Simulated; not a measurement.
# Lu2Br2S2, r2SCAN +U: a self-consistent calculation at fixed positions

Program: an electronic-structure code (development build), plane waves with its own PAW datasets. The cell is a known structure type with other elements put in, then strained and with its atoms displaced. It was generated, and needn't be a real material.

## Input

Lengths are in Å, energies in eV and positions fractional. Keys for the starting density, mixing and convergence are left out.

```yaml
crystal:
  lattice:
    - [3.93527, 0.011975, 0.017536]
    - [0.011975, 3.97213, -0.011485]
    - [0.038913, -0.025487, 8.878737]
  atoms:
    - { symbol: Lu, position: [0.742816, 0.749501, 0.372143] }
    - { symbol: Lu, position: [0.249797, 0.249667, 0.6309] }
    - { symbol: Br, position: [0.243027, 0.234464, 0.16908] }
    - { symbol: Br, position: [0.763424, 0.746129, 0.832451] }
    - { symbol: S, position: [0.742112, 0.249402, 0.504144] }
    - { symbol: S, position: [0.249325, 0.751915, 0.502242] }
kpoints:
  mp_grid: { grid: [5, 5, 2], shift: [0.5, 0.0, 0.5] }
magnetization:
  spin_polarized: false
scf:
  occupations: { method: fermi_dirac }
  lower_state_search: "off"
hamiltonian:
  pseudopotentials: { kind: paw }
  xc: r2scan
  hubbard:
    projectors: all-electron-ortho-atomic
    sites: [{ species: Lu, l: f, u_eff: 1.74 }]
basis:
  ecutwfc: 500
```

## Result

- Free energy: -36890.9907 eV per cell, -6148.4984 eV per atom (its zero depends on the PAW datasets)
- Energy extrapolated to zero smearing: -36890.9907 eV per cell
- Valence electrons: 76
- k-points at the start of the run: 25
- Spin: not polarised

Electrons near each atom are the smooth valence density's integral over a sphere (radii in Å: Lu 1.40, Br 1.40, S 1.32). The spheres may overlap, only waves up to 11 Å⁻¹ are summed, and the values aren't ionic charges.

| Atom | Electrons |
|---|---|
| Lu 1 | 23.56 |
| Lu 2 | 23.62 |
| Br 3 | 6.06 |
| Br 4 | 6.07 |
| S 5 | 6.23 |
| S 6 | 6.23 |

Eigenvalues of the Hubbard occupation matrices (for one spin):

- Lu 1 4f: 1.00 1.00 1.00 1.00 1.00 1.00 1.00
- Lu 2 4f: 1.00 1.00 1.00 1.00 1.00 1.00 1.00

Long-wave Fourier components of the smooth valence density, as the integral over the cell of the density times exp(-iG·r), in electrons:

| h k l | d, Å | Re | Im |
|---|---|---|---|
| 0 0 1 | 8.878 | -37.1 | 0.51 |
| 0 0 2 | 4.439 | 1.57 | -0.26 |
| 0 1 0 | 3.972 | 0.36 | 0.02 |
| 1 0 0 | 3.935 | -0.48 | -0.04 |
| 0 1 -1 | 3.634 | -20.6 | 0.14 |
| 0 1 1 | 3.618 | 20.8 | -0.57 |
| 1 0 1 | 3.609 | 21.6 | 0.56 |
| 1 0 -1 | 3.586 | -19.6 | -0.97 |
| 0 1 -2 | 2.969 | 39.1 | 1.08 |
| 0 0 3 | 2.959 | 15.2 | -0.34 |
| 1 0 2 | 2.958 | -39.2 | 0.01 |
| 0 1 2 | 2.952 | -39.1 | 0.32 |
| 1 0 -2 | 2.932 | 38.3 | 1.38 |
| 1 1 0 | 2.804 | -33.0 | -0.94 |

This state isn't known to be the ground state.
